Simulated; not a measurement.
# LaSi2Rh2, a composed functional: a self-consistent calculation at fixed positions

Program: an electronic-structure code (development build), plane waves with its own PAW datasets. The cell is a crystal's, with a point defect. It was generated, and needn't be a real material.

## Input

Lengths are in Å, energies in eV and positions fractional. Keys for the starting density, mixing and convergence are left out.

```yaml
crystal:
  lattice:
    - [0.003729, 4.14854, -0.001594]
    - [4.151109, 0.003729, -0.000236]
    - [2.07771, 2.078095, -5.104206]
  atoms:
    - { symbol: La, position: [0.969308, 0.89384, 0.009018] }
    - { symbol: Si, position: [0.42351, 0.353159, 0.257501] }
    - { symbol: Si, position: [0.710302, 0.57997, 0.758295] }
    - { symbol: Rh, position: [0.689888, 0.217307, 0.506826] }
    - { symbol: Rh, position: [0.21987, 0.747246, 0.50194] }
kpoints:
  mp_grid: { grid: [5, 5, 4], shift: [0.0, 0.5, 0.0] }
magnetization:
  spin_polarized: false
scf:
  occupations: { method: gaussian, width: 0.1378 }
  lower_state_search: "off"
hamiltonian:
  pseudopotentials: { kind: paw }
  xc: { exchange: r2scan, correlation: pbesol }
basis:
  ecutwfc: 500
```

## Result

- Free energy: -20406.7711 eV per cell, -4081.3542 eV per atom (its zero depends on the PAW datasets)
- Energy extrapolated to zero smearing: -20406.7598 eV per cell
- Valence electrons: 53
- k-points at the start of the run: 51
- Spin: not polarised

Electrons near each atom are the smooth valence density's integral over a sphere (radii in Å: La 1.40, Si 1.40, Rh 1.40). The spheres may overlap, only waves up to 11 Å⁻¹ are summed, and the values aren't ionic charges.

| Atom | Electrons |
|---|---|
| La 1 | 8.33 |
| Si 2 | 4.21 |
| Si 3 | 4.14 |
| Rh 4 | 16.62 |
| Rh 5 | 16.67 |

Long-wave Fourier components of the smooth valence density, as its integral over the cell times exp(-iG·r), in electrons:

| h k l | d, Å | Re | Im |
|---|---|---|---|
| 0 0 1 | 5.103 | -21.3 | 0.37 |
| 0 1 1 | 3.845 | 0.23 | 2.77 |
| 0 1 0 | 3.845 | 4.07 | 3.26 |
| 1 0 1 | 3.844 | 4.99 | 2.69 |
| 1 0 0 | 3.842 | 1.18 | 1.43 |
| 1 1 1 | 2.937 | -14.8 | -5.44 |
| 1 -1 0 | 2.932 | -15.8 | -6.69 |
| 1 0 2 | 2.632 | 2.55 | -0.46 |
| 0 1 2 | 2.631 | 4.92 | 1.84 |
| 0 1 -1 | 2.631 | 1.18 | 2.03 |
| 1 0 -1 | 2.630 | 5.88 | 0.99 |
| 0 0 2 | 2.552 | 19.8 | -1.19 |
| 1 1 2 | 2.546 | 19.2 | 7.94 |
| 1 1 0 | 2.545 | 18.4 | 9.11 |

This state isn't known to be the ground state.
